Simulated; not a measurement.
# Cd3Br, r2SCAN: a self-consistent calculation at fixed positions

Program: an electronic-structure code (development build), plane waves with its own PAW datasets. The cell is a known structure type with other elements put in, at an estimated volume, with no exact symmetry. It was generated, and needn't be a real material.

## Input

Lengths are in Å, energies in eV and positions fractional. Keys for the starting density, mixing and convergence are left out.

```yaml
crystal:
  lattice:
    - [4.48623058, 0.01080444, 0.00818735]
    - [0.01080444, 4.4982391, 0.00926527]
    - [0.00818735, 0.00926527, 4.50000939]
  atoms:
    - { symbol: Cd, position: [0.989778, 0.491929, 0.499703] }
    - { symbol: Cd, position: [0.50216, 0.991314, 0.499041] }
    - { symbol: Cd, position: [0.503927, 0.500482, 0.983926] }
    - { symbol: Br, position: [0.007333, 0.001706, 0.993856] }
kpoints:
  mp_grid: { grid: [4, 4, 4], shift: [0.0, 0.5, 0.0] }
magnetization:
  spin_polarized: false
scf:
  occupations: { method: gaussian, width: 0.216 }
  lower_state_search: "off"
hamiltonian:
  pseudopotentials: { kind: paw }
  xc: r2scan
basis:
  ecutwfc: 500
```

## Result

- Free energy: -27597.1862 eV per cell, -6899.2966 eV per atom (its zero depends on the PAW datasets)
- Energy extrapolated to zero smearing: -27597.1689 eV per cell
- Valence electrons: 67
- k-points at the start of the run: 32
- Spin: not polarised

Electrons near each atom are the smooth valence density's integral over a sphere (radii in Å: Cd 1.40, Br 1.40). The spheres may overlap, only waves up to 11 Å⁻¹ are summed, and the values aren't ionic charges.

| Atom | Electrons |
|---|---|
| Cd 1 | 18.69 |
| Cd 2 | 18.66 |
| Cd 3 | 18.69 |
| Br 4 | 6.10 |

Long-wave Fourier components of the smooth valence density, as its integral over the cell times exp(-iG·r), in electrons:

| h k l | d, Å | Re | Im |
|---|---|---|---|
| 0 0 1 | 4.500 | -11.9 | 1.71 |
| 0 1 0 | 4.498 | -11.8 | 0.07 |
| 1 0 0 | 4.486 | -11.8 | 1.48 |
| 0 1 1 | 3.188 | -10.7 | -1.39 |
| 1 1 0 | 3.184 | -10.6 | -2.75 |
| 1 0 1 | 3.183 | -10.7 | -2.12 |
| 0 1 -1 | 3.175 | -10.6 | 1.30 |
| 1 0 -1 | 3.171 | -10.6 | 0.34 |
| 1 -1 0 | 3.169 | -10.7 | 0.34 |
| 1 1 1 | 2.606 | 38.3 | 2.82 |
| 1 1 -1 | 2.592 | 38.1 | 0.02 |
| 1 -1 -1 | 2.591 | 38.1 | -2.39 |
| 1 -1 1 | 2.591 | 38.2 | 0.40 |
| 0 0 2 | 2.250 | 32.8 | 2.39 |

This state isn't known to be the ground state.
